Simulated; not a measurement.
# SbPd, a composed functional +U: a self-consistent calculation at fixed positions

Program: an electronic-structure code (development build), plane waves with its own PAW datasets. The cell is a known structure type with other elements put in, at an estimated volume. It was generated, and needn't be a real material.

## Input

Lengths are in Å, energies in eV and positions fractional. Keys for the starting density, mixing and convergence are left out.

```yaml
crystal:
  lattice:
    - [0.0, 2.77293402, 2.77293402]
    - [2.77293402, 0.0, 2.77293402]
    - [2.77293402, 2.77293402, 0.0]
  atoms:
    - { symbol: Sb, position: [0.0, 0.0, 0.0] }
    - { symbol: Pd, position: [0.25, 0.25, 0.25] }
kpoints:
  mp_grid: { grid: [6, 6, 6], shift: [0.0, 0.0, 0.0] }
magnetization:
  spin_polarized: false
scf:
  occupations: { method: fermi_dirac }
  lower_state_search: "off"
hamiltonian:
  pseudopotentials: { kind: paw }
  xc: { exchange: { b88: 0.42, rpbe: 0.58 }, correlation: pbe }
  hubbard:
    projectors: all-electron-ortho-atomic
    sites: [{ species: Pd, l: d, u_eff: 2.35 }]
basis:
  ecutwfc: 420
```

## Result

- Free energy: -13481.4127 eV per cell, -6740.7063 eV per atom (its zero depends on the PAW datasets)
- Energy extrapolated to zero smearing: -13481.3975 eV per cell
- Valence electrons: 33
- k-points at the start of the run: 16
- Spin: not polarised

Electrons near each atom are the smooth valence density's integral over a sphere (radii in Å: Sb 1.40, Pd 1.40). The spheres may overlap, only waves up to 11 Å⁻¹ are summed, and the values aren't ionic charges.

| Atom | Electrons |
|---|---|
| Sb 1 | 13.55 |
| Pd 2 | 17.91 |

Eigenvalues of the Hubbard occupation matrices (for one spin):

- Pd 2 4d: 0.92 0.92 0.92 0.97 0.97

Long-wave Fourier components of the smooth valence density, as its integral over the cell times exp(-iG·r), in electrons:

| h k l | d, Å | Re | Im |
|---|---|---|---|
| 0 0 1 | 3.202 | 9.28 | -12.3 |
| 0 1 0 | 3.202 | 9.28 | -12.3 |
| 1 0 0 | 3.202 | 9.28 | -12.3 |
| 1 1 1 | 3.202 | 9.28 | 12.3 |
| 0 1 1 | 2.773 | -2.64 | 0.00 |
| 1 0 1 | 2.773 | -2.64 | 0.00 |
| 1 1 0 | 2.773 | -2.64 | 0.00 |
| 0 1 -1 | 1.961 | 12.9 | 0.00 |
| 1 0 -1 | 1.961 | 12.9 | 0.00 |
| 1 1 2 | 1.961 | 12.9 | 0.00 |
| 1 2 1 | 1.961 | 12.9 | 0.00 |
| 1 -1 0 | 1.961 | 12.9 | 0.00 |
| 2 1 1 | 1.961 | 12.9 | 0.00 |
| 0 1 2 | 1.672 | 4.60 | 5.37 |

This state isn't known to be the ground state.
